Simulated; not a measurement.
# FeP, PBE +U: a self-consistent calculation at fixed positions

Program: an electronic-structure code (development build), plane waves with its own PAW datasets. The cell is a known structure type with other elements put in, at an estimated volume. It was generated, and needn't be a real material.

## Input

Lengths are in Å, energies in eV and positions fractional. Keys for the starting density, mixing and convergence are left out.

```yaml
crystal:
  lattice:
    - [0.0, 2.48676322, 2.48676322]
    - [2.48676322, 0.0, 2.48676322]
    - [2.48676322, 2.48676322, 0.0]
  atoms:
    - { symbol: Fe, position: [0.0, 0.0, 0.0], spin: 5.0 }
    - { symbol: P, position: [0.5, 0.5, 0.5] }
kpoints:
  mp_grid: { grid: [6, 6, 6], shift: [0.0, 0.0, 0.0] }
magnetization:
  spin_polarized: true
scf:
  occupations: { method: fermi_dirac }
hamiltonian:
  pseudopotentials: { kind: paw }
  xc: pbe
  hubbard:
    projectors: all-electron-ortho-atomic
    sites: [{ species: Fe, l: d, u_eff: 5.79 }]
basis:
  ecutwfc: 420
```

## Result

- Free energy: -5233.3035 eV per cell, -2616.6518 eV per atom (its zero depends on the PAW datasets)
- Energy extrapolated to zero smearing: -5233.2917 eV per cell
- Valence electrons: 21
- k-points at the start of the run: 112 (the crystal's symmetry wasn't imposed)
- Spin: collinear
- Total spin moment of the cell: about 3.1 μB

Electrons near each atom are the smooth valence density's integral over a sphere (radii in Å: Fe 1.40, P 1.39). The spheres may overlap, only waves up to 11 Å⁻¹ are summed, and the values aren't ionic charges. The spin moments are the program's own, from other spheres that don't overlap.

| Atom | Electrons | Spin moment, μB |
|---|---|---|
| Fe 1 | 15.43 | 3.27 |
| P 2 | 4.65 | -0.26 |

Eigenvalues of the Hubbard occupation matrices (spin up; spin down):

- Fe 1 3d: 0.95 0.95 0.99 0.99 0.99; 0.04 0.04 0.20 0.26 0.98

Long-wave Fourier components of the smooth valence density, as its integral over the cell times exp(-iG·r), in electrons:

| h k l | d, Å | Re | Im |
|---|---|---|---|
| 0 1 0 | 2.872 | 9.46 | 0.00 |
| 1 0 0 | 2.872 | 9.39 | 0.00 |
| 1 1 1 | 2.872 | 9.46 | 0.00 |
| 0 0 1 | 2.872 | 9.39 | 0.00 |
| 0 1 1 | 2.487 | 11.1 | 0.00 |
| 1 0 1 | 2.487 | 11.0 | 0.00 |
| 1 1 0 | 2.487 | 11.1 | 0.00 |
| 1 2 1 | 1.758 | 7.55 | 0.00 |
| 2 1 1 | 1.758 | 7.36 | 0.00 |
| 0 1 -1 | 1.758 | 7.36 | 0.00 |
| 1 0 -1 | 1.758 | 7.19 | 0.00 |
| 1 1 2 | 1.758 | 7.36 | 0.00 |
| 1 -1 0 | 1.758 | 7.36 | 0.00 |
| 1 2 2 | 1.500 | 6.31 | 0.00 |

This state isn't known to be the ground state.
